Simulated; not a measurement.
# K2Cu2Zr2S6, PBE: a self-consistent calculation at fixed positions

Program: an electronic-structure code (development build), plane waves with its own PAW datasets. The cell is a known structure type with other elements put in, at an estimated volume. It was generated, and needn't be a real material.

## Input

Lengths are in Å, energies in eV and positions fractional. Keys for the starting density, mixing and convergence are left out.

```yaml
crystal:
  lattice:
    - [3.736965, 0.0, 0.0]
    - [1.868482, -7.043128, 0.0]
    - [0.0, 0.0, -9.818455]
  atoms:
    - { symbol: K, position: [0.7447, 0.5106, 0.75] }
    - { symbol: K, position: [0.2553, 0.4894, 0.25] }
    - { symbol: Cu, position: [0.4613, 0.0774, 0.75] }
    - { symbol: Cu, position: [0.5387, 0.9226, 0.25] }
    - { symbol: Zr, position: [0.0, 0.0, 0.0] }
    - { symbol: Zr, position: [0.0, 0.0, 0.5] }
    - { symbol: S, position: [0.063, 0.874, 0.75] }
    - { symbol: S, position: [0.937, 0.126, 0.25] }
    - { symbol: S, position: [0.378, 0.244, 0.9515] }
    - { symbol: S, position: [0.622, 0.756, 0.4515] }
    - { symbol: S, position: [0.622, 0.756, 0.0485] }
    - { symbol: S, position: [0.378, 0.244, 0.5485] }
kpoints:
  mp_grid: { grid: [5, 3, 2], shift: [0.5, 0.0, 0.5] }
magnetization:
  spin_polarized: false
scf:
  occupations: { method: fermi_dirac }
  lower_state_search: "off"
hamiltonian:
  pseudopotentials: { kind: paw }
  xc: pbe
basis:
  ecutwfc: 420
```

## Result

- Free energy: -30121.4512 eV per cell, -2510.1209 eV per atom (its zero depends on the PAW datasets)
- Energy extrapolated to zero smearing: -30121.4503 eV per cell
- Valence electrons: 116
- k-points at the start of the run: 8
- Spin: not polarised

Electrons near each atom are the smooth valence density's integral over a sphere (radii in Å: K 1.40, Cu 1.40, Zr 1.40, S 1.32). The spheres may overlap, only waves up to 11 Å⁻¹ are summed, and the values aren't ionic charges.

| Atom | Electrons |
|---|---|
| K 1 | 7.83 |
| K 2 | 7.83 |
| Cu 3 | 18.82 |
| Cu 4 | 18.82 |
| Zr 5 | 10.00 |
| Zr 6 | 10.00 |
| S 7 | 5.48 |
| S 8 | 5.48 |
| S 9 | 5.43 |
| S 10 | 5.43 |
| S 11 | 5.43 |
| S 12 | 5.43 |

Long-wave Fourier components of the smooth valence density, as its integral over the cell times exp(-iG·r), in electrons:

| h k l | d, Å | Re | Im |
|---|---|---|---|
| 0 1 0 | 7.043 | 44.7 | 0.00 |
| 0 1 1 | 5.723 | 14.3 | 0.00 |
| 0 1 -1 | 5.723 | -14.3 | 0.00 |
| 0 0 2 | 4.909 | -24.4 | 0.00 |
| 0 1 2 | 4.027 | -5.75 | 0.00 |
| 0 1 -2 | 4.027 | -5.75 | 0.00 |
| 1 0 0 | 3.612 | -20.3 | 0.00 |
| 1 1 0 | 3.612 | -20.3 | 0.00 |
| 0 2 0 | 3.522 | 29.0 | 0.00 |
| 1 0 1 | 3.390 | 1.34 | 0.00 |
| 1 0 -1 | 3.390 | -1.34 | 0.00 |
| 1 1 1 | 3.390 | -1.34 | 0.00 |
| 1 1 -1 | 3.390 | 1.34 | 0.00 |
| 0 2 1 | 3.315 | 20.6 | 0.00 |

This state isn't known to be the ground state.
